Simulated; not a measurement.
# Eu2Au8Sn4, PBE: a self-consistent calculation at fixed positions

Program: an electronic-structure code (development build), plane waves with its own PAW datasets. The cell is a known structure type with other elements put in, then strained and with its atoms displaced. It was generated, and needn't be a real material.

## Input

Lengths are in Å, energies in eV and positions fractional. Keys for the starting density, mixing and convergence are left out.

```yaml
crystal:
  lattice:
    - [-4.407058, 4.413546, 4.078198]
    - [4.399021, -4.417262, 4.073524]
    - [4.395382, 4.405585, -4.082218]
  atoms:
    - { symbol: Eu, position: [0.471878, 0.992107, 0.480524] }
    - { symbol: Eu, position: [0.012903, 0.504554, 0.473603] }
    - { symbol: Au, position: [0.26152, 0.240889, 0.27881] }
    - { symbol: Au, position: [0.752131, 0.065569, 0.985316] }
    - { symbol: Au, position: [0.897168, 0.909395, 0.675463] }
    - { symbol: Au, position: [0.048795, 0.785349, 0.994144] }
    - { symbol: Au, position: [0.744484, 0.431429, 0.008257] }
    - { symbol: Au, position: [0.269054, 0.271495, 0.697687] }
    - { symbol: Au, position: [0.431472, 0.725695, 0.98573] }
    - { symbol: Au, position: [0.571365, 0.559735, 0.291423] }
    - { symbol: Sn, position: [0.605852, 0.602604, 0.714896] }
    - { symbol: Sn, position: [0.385336, 0.074652, 0.008929] }
    - { symbol: Sn, position: [0.907946, 0.907015, 0.274618] }
    - { symbol: Sn, position: [0.085231, 0.3617, 0.993959] }
kpoints:
  mp_grid: { grid: [3, 3, 3], shift: [0.0, 0.0, 0.5] }
magnetization:
  spin_polarized: false
scf:
  occupations: { method: fermi_dirac }
  lower_state_search: "off"
hamiltonian:
  pseudopotentials: { kind: paw }
  xc: pbe
basis:
  ecutwfc: 420
```

## Result

- Free energy: -146813.6770 eV per cell, -10486.6912 eV per atom (its zero depends on the PAW datasets)
- Energy extrapolated to zero smearing: -146812.7056 eV per cell
- Valence electrons: 242
- k-points at the start of the run: 14
- Spin: not polarised

Electrons near each atom are the smooth valence density's integral over a sphere (radii in Å: Eu 1.40, Au 1.40, Sn 1.40). The spheres may overlap, only waves up to 11 Å⁻¹ are summed, and the values aren't ionic charges.

| Atom | Electrons |
|---|---|
| Eu 1 | 14.66 |
| Eu 2 | 14.66 |
| Au 3 | 18.09 |
| Au 4 | 18.04 |
| Au 5 | 17.95 |
| Au 6 | 18.06 |
| Au 7 | 17.93 |
| Au 8 | 17.87 |
| Au 9 | 17.93 |
| Au 10 | 17.99 |
| Sn 11 | 12.37 |
| Sn 12 | 12.41 |
| Sn 13 | 12.29 |
| Sn 14 | 12.34 |

Long-wave Fourier components of the smooth valence density, as its integral over the cell times exp(-iG·r), in electrons:

| h k l | d, Å | Re | Im |
|---|---|---|---|
| 1 -1 0 | 6.236 | 37.1 | -3.16 |
| 0 0 1 | 6.219 | 37.9 | -3.57 |
| 0 1 -1 | 5.989 | 7.75 | -3.60 |
| 1 0 -1 | 5.984 | 4.83 | 4.07 |
| 1 0 0 | 5.984 | -2.46 | 1.68 |
| 0 1 0 | 5.973 | 1.82 | 1.41 |
| 1 -1 1 | 4.410 | -28.1 | 2.46 |
| 1 -1 -1 | 4.397 | -12.4 | -0.40 |
| 1 1 -1 | 4.076 | 41.3 | -7.01 |
| 2 -1 0 | 3.552 | -1.47 | -9.98 |
| 1 -2 1 | 3.552 | -4.82 | 4.10 |
| 2 -1 -1 | 3.549 | 4.21 | -26.9 |
| 0 1 -2 | 3.548 | 9.82 | 16.6 |
| 1 -2 0 | 3.545 | -5.27 | 6.07 |

This state isn't known to be the ground state.
